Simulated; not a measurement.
# Eu2Ni2O2P2, a composed functional: a self-consistent calculation at fixed positions

Program: an electronic-structure code (development build), plane waves with its own PAW datasets. The cell is a known structure type with other elements put in, then strained and with its atoms displaced. It was generated, and needn't be a real material.

## Input

Lengths are in Å, energies in eV and positions fractional. Keys for the starting density, mixing and convergence are left out.

```yaml
crystal:
  lattice:
    - [4.130574, 0.138563, 0.115458]
    - [0.138563, 4.206316, -0.052319]
    - [0.231138, -0.10474, 8.43594]
  atoms:
    - { symbol: Eu, position: [0.2032, 0.230721, 0.149505] }
    - { symbol: Eu, position: [0.767871, 0.738118, 0.846304] }
    - { symbol: Ni, position: [0.738043, 0.239405, 0.521764] }
    - { symbol: Ni, position: [0.241575, 0.796753, 0.508005] }
    - { symbol: O, position: [0.721487, 0.216988, 0.997578] }
    - { symbol: O, position: [0.264322, 0.801562, 0.99727] }
    - { symbol: P, position: [0.220899, 0.251169, 0.635764] }
    - { symbol: P, position: [0.716415, 0.75218, 0.35681] }
kpoints:
  mp_grid: { grid: [5, 4, 2], shift: [0.5, 0.0, 0.5] }
magnetization:
  spin_polarized: false
scf:
  occupations: { method: fermi_dirac }
  lower_state_search: "off"
hamiltonian:
  pseudopotentials: { kind: paw }
  xc: { exchange: { b88: 0.36, rpbe: 0.64 }, correlation: lda }
basis:
  ecutwfc: 420
```

## Result

- Free energy: -32163.2254 eV per cell, -4020.4032 eV per atom (its zero depends on the PAW datasets)
- Energy extrapolated to zero smearing: -32162.7793 eV per cell
- Valence electrons: 92
- k-points at the start of the run: 20
- Spin: not polarised

Electrons near each atom are the smooth valence density's integral over a sphere (radii in Å: Eu 1.40, Ni 1.38, O 0.95, P 1.39). The spheres may overlap, only waves up to 11 Å⁻¹ are summed, and the values aren't ionic charges.

| Atom | Electrons |
|---|---|
| Eu 1 | 14.72 |
| Eu 2 | 14.66 |
| Ni 3 | 17.68 |
| Ni 4 | 17.74 |
| O 5 | 5.64 |
| O 6 | 5.67 |
| P 7 | 4.74 |
| P 8 | 4.47 |

Long-wave Fourier components of the smooth valence density, as its integral over the cell times exp(-iG·r), in electrons:

| h k l | d, Å | Re | Im |
|---|---|---|---|
| 0 0 1 | 8.424 | -10.3 | 3.52 |
| 0 0 2 | 4.212 | 31.9 | -5.65 |
| 0 1 0 | 4.198 | 8.91 | -0.75 |
| 1 0 0 | 4.119 | 3.03 | 0.36 |
| 0 1 -1 | 3.800 | 10.9 | 1.69 |
| 1 0 1 | 3.786 | -13.8 | -0.76 |
| 0 1 1 | 3.717 | -15.3 | -1.25 |
| 1 0 -1 | 3.620 | 16.7 | 1.13 |
| 1 1 0 | 3.045 | 13.2 | -5.76 |
| 1 0 2 | 3.032 | -21.9 | -3.48 |
| 0 1 -2 | 3.015 | 31.3 | 1.38 |
| 0 1 2 | 2.933 | -16.4 | -3.15 |
| 1 1 1 | 2.883 | -29.5 | 1.48 |
| 1 0 -2 | 2.865 | 15.2 | 0.83 |

This state isn't known to be the ground state.
